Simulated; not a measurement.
# Pd2PrAl3, r2SCAN: a self-consistent calculation at fixed positions

Program: an electronic-structure code (development build), plane waves with its own PAW datasets. The cell is a known structure type with other elements put in, then strained and with its atoms displaced. It was generated, and needn't be a real material.

## Input

Lengths are in Å, energies in eV and positions fractional. Keys for the starting density, mixing and convergence are left out.

```yaml
crystal:
  lattice:
    - [2.635331, 4.559637, 0.002522]
    - [-2.632111, 4.557778, 0.00483]
    - [-0.00179, 0.003293, 4.089933]
  atoms:
    - { symbol: Pd, position: [0.341755, 0.329055, 0.020934] }
    - { symbol: Pd, position: [0.686311, 0.632229, 0.992572] }
    - { symbol: Pr, position: [0.027178, 0.97766, 0.044754] }
    - { symbol: Al, position: [0.485498, 0.528105, 0.49443] }
    - { symbol: Al, position: [0.512769, 0.997539, 0.476996] }
    - { symbol: Al, position: [0.990464, 0.497627, 0.519811] }
kpoints:
  mp_grid: { grid: [4, 4, 5], shift: [0.5, 0.0, 0.0] }
magnetization:
  spin_polarized: false
scf:
  occupations: { method: fermi_dirac }
  lower_state_search: standard
hamiltonian:
  pseudopotentials: { kind: paw }
  xc: r2scan
basis:
  ecutwfc: 500
```

## Result

- Free energy: -22544.5771 eV per cell, -3757.4295 eV per atom (its zero depends on the PAW datasets)
- Energy extrapolated to zero smearing: -22544.4198 eV per cell
- Valence electrons: 58
- k-points at the start of the run: 40
- Spin: not polarised

Electrons near each atom are the smooth valence density's integral over a sphere (radii in Å: Pd 1.40, Pr 1.40, Al 1.40). The spheres may overlap, only waves up to 11 Å⁻¹ are summed, and the values aren't ionic charges.

| Atom | Electrons |
|---|---|
| Pd 1 | 17.66 |
| Pd 2 | 17.72 |
| Pr 3 | 10.47 |
| Al 4 | 2.59 |
| Al 5 | 2.50 |
| Al 6 | 2.57 |

Long-wave Fourier components of the smooth valence density, as its integral over the cell times exp(-iG·r), in electrons:

| h k l | d, Å | Re | Im |
|---|---|---|---|
| 1 0 0 | 4.562 | -6.75 | -0.20 |
| 0 1 0 | 4.560 | -9.89 | -0.56 |
| 1 1 0 | 4.559 | -6.03 | -0.87 |
| 0 0 1 | 4.090 | 31.9 | -3.50 |
| 0 1 1 | 3.047 | -9.18 | -2.30 |
| 1 1 1 | 3.047 | -2.71 | -1.60 |
| 1 0 1 | 3.046 | -7.20 | -0.62 |
| 1 0 -1 | 3.045 | -2.97 | 0.84 |
| 0 1 -1 | 3.042 | -6.07 | 0.36 |
| 1 1 -1 | 3.042 | -6.41 | 0.53 |
| 1 -1 0 | 2.634 | 24.1 | -5.61 |
| 2 1 0 | 2.633 | 24.8 | -2.09 |
| 1 2 0 | 2.632 | 24.4 | 3.77 |
| 2 0 0 | 2.281 | -6.66 | 0.63 |

This state isn't known to be the ground state.
